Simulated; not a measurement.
# Rh3Te4As4, a composed functional: a self-consistent calculation at fixed positions

Program: an electronic-structure code (development build), plane waves with its own PAW datasets. The cell is a crystal's, with a point defect. It was generated, and needn't be a real material.

## Input

Lengths are in Å, energies in eV and positions fractional. Keys for the starting density, mixing and convergence are left out.

```yaml
crystal:
  lattice:
    - [7.09116, 0.028494, 0.023478]
    - [0.017167, 4.280675, -0.004003]
    - [0.027384, -0.00775, 8.313663]
  atoms:
    - { symbol: Rh, position: [0.855557, 0.259468, 0.04987] }
    - { symbol: Rh, position: [0.654595, 0.736508, 0.575469] }
    - { symbol: Rh, position: [0.348772, 0.252573, 0.435009] }
    - { symbol: Te, position: [0.972735, 0.2491, 0.67912] }
    - { symbol: Te, position: [0.536718, 0.744817, 0.177365] }
    - { symbol: Te, position: [0.475812, 0.25923, 0.818315] }
    - { symbol: Te, position: [0.032183, 0.751776, 0.31312] }
    - { symbol: As, position: [0.241527, 0.25172, 0.121438] }
    - { symbol: As, position: [0.261819, 0.772767, 0.626276] }
    - { symbol: As, position: [0.743078, 0.252305, 0.382784] }
    - { symbol: As, position: [0.752536, 0.738298, 0.885177] }
kpoints:
  mp_grid: { grid: [3, 4, 2], shift: [0.0, 0.0, 0.0] }
magnetization:
  spin_polarized: false
scf:
  occupations: { method: gaussian, width: 0.0193 }
  lower_state_search: "off"
hamiltonian:
  pseudopotentials: { kind: paw }
  xc: { exchange: { rpw86: 0.14, pbe: 0.86 }, correlation: pbe }
basis:
  ecutwfc: 420
```

## Result

- Free energy: -66615.4513 eV per cell, -6055.9501 eV per atom (its zero depends on the PAW datasets)
- Energy extrapolated to zero smearing: -66615.4498 eV per cell
- Valence electrons: 175
- k-points at the start of the run: 14
- Spin: not polarised

Electrons near each atom are the smooth valence density's integral over a sphere (radii in Å: Rh 1.40, Te 1.40, As 1.40). The spheres may overlap, only waves up to 11 Å⁻¹ are summed, and the values aren't ionic charges.

| Atom | Electrons |
|---|---|
| Rh 1 | 16.01 |
| Rh 2 | 16.00 |
| Rh 3 | 15.98 |
| Te 4 | 13.95 |
| Te 5 | 13.95 |
| Te 6 | 13.97 |
| Te 7 | 13.93 |
| As 8 | 13.77 |
| As 9 | 13.84 |
| As 10 | 13.87 |
| As 11 | 13.94 |

Long-wave Fourier components of the smooth valence density, as its integral over the cell times exp(-iG·r), in electrons:

| h k l | d, Å | Re | Im |
|---|---|---|---|
| 0 0 1 | 8.313 | -12.6 | -3.91 |
| 1 0 0 | 7.091 | -8.85 | 13.1 |
| 1 0 1 | 5.413 | -2.44 | 7.21 |
| 1 0 -1 | 5.378 | 9.96 | 15.8 |
| 0 1 0 | 4.281 | -2.51 | -13.5 |
| 0 0 2 | 4.157 | 0.03 | -10.1 |
| 0 1 -1 | 3.809 | 3.52 | -10.3 |
| 0 1 1 | 3.803 | -7.17 | -9.68 |
| 1 1 0 | 3.678 | -9.42 | -11.8 |
| 1 -1 0 | 3.652 | 11.9 | 4.25 |
| 1 0 2 | 3.596 | -20.4 | 4.45 |
| 1 0 -2 | 3.576 | 13.5 | 13.5 |
| 2 0 0 | 3.545 | -15.6 | 9.61 |
| 1 1 1 | 3.365 | -3.15 | -8.18 |

This state isn't known to be the ground state.
